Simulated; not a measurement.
# Tl3Y, r2SCAN: a self-consistent calculation at fixed positions

Program: an electronic-structure code (development build), plane waves with its own PAW datasets. The cell is a crystal's, with a point defect. It was generated, and needn't be a real material.

## Input

Lengths are in Å, energies in eV and positions fractional. Keys for the starting density, mixing and convergence are left out.

```yaml
crystal:
  lattice:
    - [4.774723, -0.022546, 0.073522]
    - [-0.022546, 4.79164, -0.043279]
    - [0.073522, -0.043279, 4.772584]
  atoms:
    - { symbol: Tl, position: [0.00457, 0.444672, 0.491914] }
    - { symbol: "Y", position: [0.562779, 0.04592, 0.505813] }
    - { symbol: Tl, position: [0.461072, 0.506658, 0.991433] }
    - { symbol: Tl, position: [0.025166, 0.980422, 0.015445] }
kpoints:
  mp_grid: { grid: [4, 4, 4], shift: [0.5, 0.0, 0.5] }
magnetization:
  spin_polarized: false
scf:
  occupations: { method: fermi_dirac }
  lower_state_search: "off"
hamiltonian:
  pseudopotentials: { kind: paw }
  xc: r2scan
basis:
  ecutwfc: 500
```

## Result

- Free energy: -38236.2111 eV per cell, -9559.0528 eV per atom (its zero depends on the PAW datasets)
- Energy extrapolated to zero smearing: -38236.1829 eV per cell
- Valence electrons: 50
- k-points at the start of the run: 32
- Spin: not polarised

Electrons near each atom are the smooth valence density's integral over a sphere (radii in Å: Tl 1.40, Y 1.40). The spheres may overlap, only waves up to 11 Å⁻¹ are summed, and the values aren't ionic charges.

| Atom | Electrons |
|---|---|
| Tl 1 | 11.39 |
| Y 2 | 8.81 |
| Tl 3 | 11.34 |
| Tl 4 | 11.35 |

Long-wave Fourier components of the smooth valence density, as the integral over the cell of the density times exp(-iG·r), in electrons:

| h k l | d, Å | Re | Im |
|---|---|---|---|
| 0 1 0 | 4.791 | -1.94 | -3.99 |
| 1 0 0 | 4.773 | 2.89 | -1.21 |
| 0 0 1 | 4.770 | 2.10 | -0.64 |
| 1 0 1 | 3.427 | -2.43 | -6.98 |
| 0 1 -1 | 3.411 | 1.69 | 6.28 |
| 1 -1 0 | 3.397 | 1.94 | 3.51 |
| 1 1 0 | 3.366 | 3.59 | 2.56 |
| 0 1 1 | 3.351 | 1.71 | 4.99 |
| 1 0 -1 | 3.323 | -2.20 | -3.34 |
| 1 -1 1 | 2.813 | 22.9 | -2.96 |
| 1 1 1 | 2.762 | 21.6 | -0.02 |
| 1 1 -1 | 2.739 | 22.0 | 0.20 |
| 1 -1 -1 | 2.723 | 22.2 | -2.58 |
| 0 2 0 | 2.396 | 17.4 | 2.04 |

This state isn't known to be the ground state.
